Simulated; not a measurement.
# InSe, PBE: a self-consistent calculation at fixed positions

Program: an electronic-structure code (development build), plane waves with its own PAW datasets. The cell is a known structure type with other elements put in, then strained and with its atoms displaced. It was generated, and needn't be a real material.

## Input

Lengths are in Å, energies in eV and positions fractional. Keys for the starting density, mixing and convergence are left out.

```yaml
crystal:
  lattice:
    - [0.01326, 2.866516, 2.882786]
    - [2.934262, -0.040936, 2.936982]
    - [2.901545, 2.887995, -0.008219]
  atoms:
    - { symbol: In, position: [0.989127, 0.018196, 0.969852] }
    - { symbol: Se, position: [0.25203, 0.237571, 0.293879] }
kpoints:
  mp_grid: { grid: [5, 5, 5], shift: [0.0, 0.0, 0.5] }
magnetization:
  spin_polarized: false
scf:
  occupations: { method: fermi_dirac }
  lower_state_search: "off"
hamiltonian:
  pseudopotentials: { kind: paw }
  xc: pbe
basis:
  ecutwfc: 420
```

## Result

- Free energy: -11065.8309 eV per cell, -5532.9154 eV per atom (its zero depends on the PAW datasets)
- Energy extrapolated to zero smearing: -11065.8003 eV per cell
- Valence electrons: 29
- k-points at the start of the run: 63
- Spin: not polarised

Electrons near each atom are the smooth valence density's integral over a sphere (radii in Å: In 1.40, Se 1.40). The spheres may overlap, only waves up to 11 Å⁻¹ are summed, and the values aren't ionic charges.

| Atom | Electrons |
|---|---|
| In 1 | 11.78 |
| Se 2 | 15.35 |

Long-wave Fourier components of the smooth valence density, as its integral over the cell times exp(-iG·r), in electrons:

| h k l | d, Å | Re | Im |
|---|---|---|---|
| 0 1 0 | 3.407 | 9.20 | -12.6 |
| 0 0 1 | 3.356 | 4.91 | -9.66 |
| 1 1 1 | 3.343 | 10.6 | 12.6 |
| 1 0 0 | 3.323 | 8.02 | -11.0 |
| 1 1 0 | 2.913 | -3.33 | -1.04 |
| 0 1 1 | 2.911 | -3.17 | 2.67 |
| 1 0 1 | 2.897 | -3.14 | 4.91 |
| 0 1 -1 | 2.077 | 12.4 | 1.30 |
| 1 2 1 | 2.075 | 13.0 | -0.92 |
| 1 -1 0 | 2.060 | 12.9 | 0.18 |
| 1 1 2 | 2.047 | 11.7 | -2.11 |
| 1 0 -1 | 2.043 | 12.5 | 1.48 |
| 2 1 1 | 2.033 | 12.5 | -0.72 |
| 1 2 0 | 1.775 | 2.87 | 6.13 |

This state isn't known to be the ground state.
